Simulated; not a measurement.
# O2, PBE: a self-consistent calculation at fixed positions

Program: an electronic-structure code (development build), plane waves with its own PAW datasets. The system is an isolated atom, molecule or cluster in a periodic box.

## Input

Lengths are in Å, energies in eV and positions fractional. Keys for the starting density, mixing and convergence are left out.

```yaml
crystal:
  lattice:
    - [8.583675, 0.0, 0.0]
    - [0.0, 9.139208, 0.0]
    - [0.0, 0.0, 6.538643]
  atoms:
    - { symbol: O, position: [0.31143, 0.616512, 0.457794] }
    - { symbol: O, position: [0.313246, 0.446866, 0.590433] }
kpoints:
  mp_grid: { grid: [1, 1, 1], shift: [0.0, 0.0, 0.0] }
magnetization:
  spin_polarized: false
scf:
  occupations: { method: fermi_dirac }
  lower_state_search: "off"
hamiltonian:
  pseudopotentials: { kind: paw }
  xc: pbe
basis:
  ecutwfc: 420
```

## Result

- Free energy: -1125.3487 eV per cell, -562.6744 eV per atom (its zero depends on the PAW datasets)
- Energy extrapolated to zero smearing: -1125.2101 eV per cell
- Valence electrons: 12
- k-points at the start of the run: 1
- Spin: not polarised

Electrons near each atom are the smooth valence density's integral over a sphere (radii in Å: O 0.95). The spheres may overlap, only waves up to 11 Å⁻¹ are summed, and the values aren't ionic charges.

| Atom | Electrons |
|---|---|
| O 1 | 5.07 |
| O 2 | 5.07 |

Long-wave Fourier components of the smooth valence density, as its integral over the cell times exp(-iG·r), in electrons:

| h k l | d, Å | Re | Im |
|---|---|---|---|
| 0 1 0 | 9.139 | -9.74 | 1.96 |
| 1 0 0 | 8.584 | -4.36 | -10.6 |
| 0 0 1 | 6.539 | -10.0 | 1.53 |
| 1 1 0 | 6.257 | 5.29 | 7.89 |
| 1 -1 0 | 6.257 | 1.81 | 9.26 |
| 0 1 1 | 5.318 | 9.87 | -3.61 |
| 0 1 -1 | 5.318 | 6.23 | -0.30 |
| 1 0 1 | 5.201 | 4.97 | 8.24 |
| 1 0 -1 | 5.201 | 2.30 | 9.39 |
| 0 2 0 | 4.570 | 4.59 | -1.93 |
| 1 1 1 | 4.521 | -6.79 | -7.40 |
| 1 1 -1 | 4.521 | -2.55 | -5.42 |
| 1 -1 1 | 4.521 | -1.99 | -5.56 |
| 1 -1 -1 | 4.521 | -0.41 | -10.0 |

This state isn't known to be the ground state.
